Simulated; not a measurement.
# Au8Ga15I, r2SCAN: a self-consistent calculation at fixed positions

Program: an electronic-structure code (development build), plane waves with its own PAW datasets. The cell is a crystal's, with a point defect. It was generated, and needn't be a real material.

## Input

Lengths are in Å, energies in eV and positions fractional. Keys for the starting density, mixing and convergence are left out.

```yaml
crystal:
  lattice:
    - [-6.271747, -6.269119, -0.000529]
    - [3.138146, -0.001479, 9.408575]
    - [-6.271946, 0.000728, 6.270935]
  atoms:
    - { symbol: Au, position: [0.000717, 0.996351, 0.000744] }
    - { symbol: Au, position: [0.501771, 0.999217, 0.496457] }
    - { symbol: Au, position: [0.994178, 0.999569, 0.499654] }
    - { symbol: Au, position: [0.995999, 0.49792, 0.249077] }
    - { symbol: Au, position: [0.50235, 0.997361, 0.004216] }
    - { symbol: Au, position: [0.509072, 0.505939, 0.738641] }
    - { symbol: Au, position: [0.004487, 0.503197, 0.745693] }
    - { symbol: Au, position: [0.496352, 0.500479, 0.257976] }
    - { symbol: Ga, position: [0.748368, 0.126112, 0.066552] }
    - { symbol: Ga, position: [0.255506, 0.126818, 0.554085] }
    - { symbol: Ga, position: [0.755615, 0.127278, 0.55642] }
    - { symbol: Ga, position: [0.747554, 0.62122, 0.317895] }
    - { symbol: Ga, position: [0.250003, 0.125497, 0.059269] }
    - { symbol: Ga, position: [0.248786, 0.620783, 0.817391] }
    - { symbol: Ga, position: [0.75161, 0.628822, 0.808072] }
    - { symbol: Ga, position: [0.2448, 0.622484, 0.317657] }
    - { symbol: Ga, position: [0.248829, 0.373218, 0.187154] }
    - { symbol: Ga, position: [0.744743, 0.372584, 0.693502] }
    - { symbol: Ga, position: [0.249433, 0.383038, 0.678745] }
    - { symbol: Ga, position: [0.257271, 0.877336, 0.436755] }
    - { symbol: Ga, position: [0.74982, 0.370187, 0.192036] }
    - { symbol: Ga, position: [0.74965, 0.874704, 0.93998] }
    - { symbol: Ga, position: [0.257011, 0.883536, 0.927563] }
    - { symbol: I, position: [0.756637, 0.877578, 0.431935] }
kpoints:
  mp_grid: { grid: [3, 3, 3], shift: [0.5, 0.0, 0.0] }
magnetization:
  spin_polarized: false
scf:
  occupations: { method: fermi_dirac }
  lower_state_search: "off"
hamiltonian:
  pseudopotentials: { kind: paw }
  xc: r2scan
basis:
  ecutwfc: 500
```

## Result

- Free energy: -169691.8897 eV per cell, -7070.4954 eV per atom (its zero depends on the PAW datasets)
- Energy extrapolated to zero smearing: -169691.7582 eV per cell
- Valence electrons: 364
- k-points at the start of the run: 14
- Spin: not polarised

Electrons near each atom are the smooth valence density's integral over a sphere (radii in Å: Au 1.40, Ga 1.40, I 1.40). The spheres may overlap, only waves up to 11 Å⁻¹ are summed, and the values aren't ionic charges.

| Atom | Electrons |
|---|---|
| Au 1 | 18.00 |
| Au 2 | 18.05 |
| Au 3 | 18.03 |
| Au 4 | 17.98 |
| Au 5 | 17.96 |
| Au 6 | 18.03 |
| Au 7 | 17.99 |
| Au 8 | 17.97 |
| Ga 9 | 12.00 |
| Ga 10 | 11.94 |
| Ga 11 | 12.00 |
| Ga 12 | 12.02 |
| Ga 13 | 11.98 |
| Ga 14 | 12.00 |
| Ga 15 | 11.97 |
| Ga 16 | 11.97 |
| Ga 17 | 11.95 |
| Ga 18 | 11.98 |
| Ga 19 | 11.99 |
| Ga 20 | 11.99 |
| Ga 21 | 11.99 |
| Ga 22 | 11.99 |
| Ga 23 | 11.95 |
| I 24 | 15.36 |

Long-wave Fourier components of the smooth valence density, as its integral over the cell times exp(-iG·r), in electrons:

| h k l | d, Å | Re | Im |
|---|---|---|---|
| 1 0 1 | 7.564 | 3.06 | -3.08 |
| 0 1 1 | 7.564 | -0.62 | -4.53 |
| 0 1 0 | 7.244 | 2.34 | 2.42 |
| 1 -1 0 | 7.242 | 1.68 | 3.55 |
| 1 0 0 | 6.270 | -0.41 | 4.46 |
| 0 0 1 | 5.756 | -6.43 | -2.99 |
| 1 1 1 | 5.755 | 1.27 | -0.96 |
| 1 -1 1 | 4.830 | -1.30 | -2.29 |
| 0 2 1 | 4.829 | -0.01 | -0.65 |
| 1 -2 0 | 4.436 | 2.26 | -2.75 |
| 1 1 2 | 4.435 | -2.15 | 2.80 |
| 2 -1 1 | 4.240 | -0.98 | -4.44 |
| 1 -2 -1 | 4.240 | -0.21 | -0.85 |
| 1 -1 -1 | 4.240 | -4.82 | -1.68 |

This state isn't known to be the ground state.
